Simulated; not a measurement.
# SmNC7H4, PBE: a self-consistent calculation at fixed positions

Program: an electronic-structure code (development build), plane waves with its own PAW datasets. The cell is a known structure type with other elements put in, then strained and with its atoms displaced. It was generated, and needn't be a real material.

## Input

Lengths are in Å, energies in eV and positions fractional. Keys for the starting density, mixing and convergence are left out.

```yaml
crystal:
  lattice:
    - [4.788722, 4.355799, 0.233969]
    - [4.651185, -4.202566, -0.032129]
    - [-0.065362, -0.128306, -4.016221]
  atoms:
    - { symbol: Sm, position: [0.266486, 0.264511, 0.998954] }
    - { symbol: "N", position: [0.589282, 0.592257, 0.190048] }
    - { symbol: C, position: [0.072818, 0.0829, 0.805634] }
    - { symbol: C, position: [0.166234, 0.882896, 0.729591] }
    - { symbol: C, position: [0.878579, 0.157843, 0.724432] }
    - { symbol: H, position: [0.314963, 0.82374, 0.779548] }
    - { symbol: H, position: [0.821591, 0.321117, 0.778646] }
    - { symbol: C, position: [0.032219, 0.757813, 0.540726] }
    - { symbol: C, position: [0.750911, 0.02561, 0.550611] }
    - { symbol: H, position: [0.090956, 0.599597, 0.488056] }
    - { symbol: H, position: [0.584112, 0.108562, 0.493835] }
    - { symbol: C, position: [0.833758, 0.837479, 0.482392] }
    - { symbol: C, position: [0.683785, 0.697116, 0.306279] }
kpoints:
  mp_grid: { grid: [3, 3, 5], shift: [0.0, 0.0, 0.5] }
magnetization:
  spin_polarized: false
scf:
  occupations: { method: fermi_dirac }
  lower_state_search: "off"
hamiltonian:
  pseudopotentials: { kind: paw }
  xc: pbe
basis:
  ecutwfc: 420
```

## Result

- Free energy: -10437.1155 eV per cell, -802.8550 eV per atom (its zero depends on the PAW datasets)
- Energy extrapolated to zero smearing: -10436.7228 eV per cell
- Valence electrons: 53
- k-points at the start of the run: 23
- Spin: not polarised

Electrons near each atom are the smooth valence density's integral over a sphere (radii in Å: Sm 1.40, N 1.02, C 1.06, H 0.66). The spheres may overlap, only waves up to 11 Å⁻¹ are summed, and the values aren't ionic charges.

| Atom | Electrons |
|---|---|
| Sm 1 | 14.16 |
| N 2 | 5.63 |
| C 3 | 5.04 |
| C 4 | 4.78 |
| C 5 | 4.88 |
| H 6 | 0.99 |
| H 7 | 0.88 |
| C 8 | 4.81 |
| C 9 | 4.86 |
| H 10 | 0.92 |
| H 11 | 0.80 |
| C 12 | 5.04 |
| C 13 | 5.35 |

Long-wave Fourier components of the smooth valence density, as its integral over the cell times exp(-iG·r), in electrons:

| h k l | d, Å | Re | Im |
|---|---|---|---|
| 1 0 0 | 6.430 | 6.15 | -4.24 |
| 0 1 0 | 6.237 | 6.94 | -4.12 |
| 1 1 0 | 4.716 | -3.88 | 1.11 |
| 1 -1 0 | 4.271 | 19.6 | 0.24 |
| 0 0 1 | 4.008 | 1.76 | 5.08 |
| 1 0 -1 | 3.516 | -10.7 | -24.9 |
| 0 1 1 | 3.405 | 0.39 | -4.35 |
| 0 1 -1 | 3.340 | -10.8 | -24.0 |
| 1 0 1 | 3.297 | 0.10 | -4.25 |
| 2 0 0 | 3.215 | -10.7 | -3.90 |
| 0 2 0 | 3.119 | -10.8 | -3.73 |
| 1 1 -1 | 3.110 | -5.83 | -14.8 |
| 1 -1 -1 | 3.018 | 9.87 | 5.53 |
| 1 1 1 | 3.001 | -7.92 | -0.43 |

This state isn't known to be the ground state.
